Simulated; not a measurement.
# Ir4CeSn4, r2SCAN: a self-consistent calculation at fixed positions

Program: an electronic-structure code (development build), plane waves with its own PAW datasets. The cell is a crystal's, with a point defect. It was generated, and needn't be a real material.

## Input

Lengths are in Å, energies in eV and positions fractional. Keys for the starting density, mixing and convergence are left out.

```yaml
crystal:
  lattice:
    - [4.652416, 0.128348, -0.007474]
    - [0.128348, 4.57072, 0.029476]
    - [-0.016686, 0.065804, 10.539304]
  atoms:
    - { symbol: Ir, position: [0.007364, 0.507648, 0.640627] }
    - { symbol: Ir, position: [0.50702, 0.00515, 0.357611] }
    - { symbol: Ce, position: [0.494109, 0.006439, 0.75649] }
    - { symbol: Sn, position: [0.007895, 0.007455, 0.502205] }
    - { symbol: Sn, position: [0.489688, 0.509628, 0.497446] }
    - { symbol: Ir, position: [0.001862, 0.017244, 0.999516] }
    - { symbol: Ir, position: [0.512427, 0.50868, 0.000536] }
    - { symbol: Sn, position: [0.003224, 0.498641, 0.897591] }
    - { symbol: Sn, position: [0.501873, 0.000824, 0.105419] }
kpoints:
  mp_grid: { grid: [4, 4, 2], shift: [0.0, 0.0, 0.5] }
magnetization:
  spin_polarized: false
scf:
  occupations: { method: fermi_dirac }
  lower_state_search: standard
hamiltonian:
  pseudopotentials: { kind: paw }
  xc: r2scan
basis:
  ecutwfc: 500
```

## Result

- Free energy: -78539.6819 eV per cell, -8726.6313 eV per atom (its zero depends on the PAW datasets)
- Energy extrapolated to zero smearing: -78539.5180 eV per cell
- Valence electrons: 136
- k-points at the start of the run: 16
- Spin: not polarised

Electrons near each atom are the smooth valence density's integral over a sphere (radii in Å: Ir 1.40, Ce 1.40, Sn 1.40). The spheres may overlap, only waves up to 11 Å⁻¹ are summed, and the values aren't ionic charges.

| Atom | Electrons |
|---|---|
| Ir 1 | 16.00 |
| Ir 2 | 15.89 |
| Ce 3 | 9.15 |
| Sn 4 | 12.30 |
| Sn 5 | 12.30 |
| Ir 6 | 16.12 |
| Ir 7 | 16.11 |
| Sn 8 | 12.70 |
| Sn 9 | 12.62 |

Long-wave Fourier components of the smooth valence density, as its integral over the cell times exp(-iG·r), in electrons:

| h k l | d, Å | Re | Im |
|---|---|---|---|
| 0 0 1 | 10.539 | 7.01 | 10.5 |
| 0 0 2 | 5.269 | 42.8 | 0.56 |
| 1 0 0 | 4.647 | -7.43 | -0.76 |
| 0 1 0 | 4.565 | 7.31 | -0.81 |
| 1 0 -1 | 4.258 | -1.63 | -24.0 |
| 1 0 1 | 4.246 | 1.14 | 28.0 |
| 0 1 1 | 4.209 | -0.27 | -26.2 |
| 0 1 -1 | 4.170 | 0.68 | 23.9 |
| 0 0 3 | 3.513 | 17.2 | -4.99 |
| 1 0 -2 | 3.492 | 6.80 | 5.42 |
| 1 0 2 | 3.479 | 5.34 | -5.58 |
| 0 1 2 | 3.473 | -5.13 | 4.37 |
| 0 1 -2 | 3.429 | -6.84 | -4.98 |
| 1 1 0 | 3.351 | -5.47 | -1.48 |

This state isn't known to be the ground state.
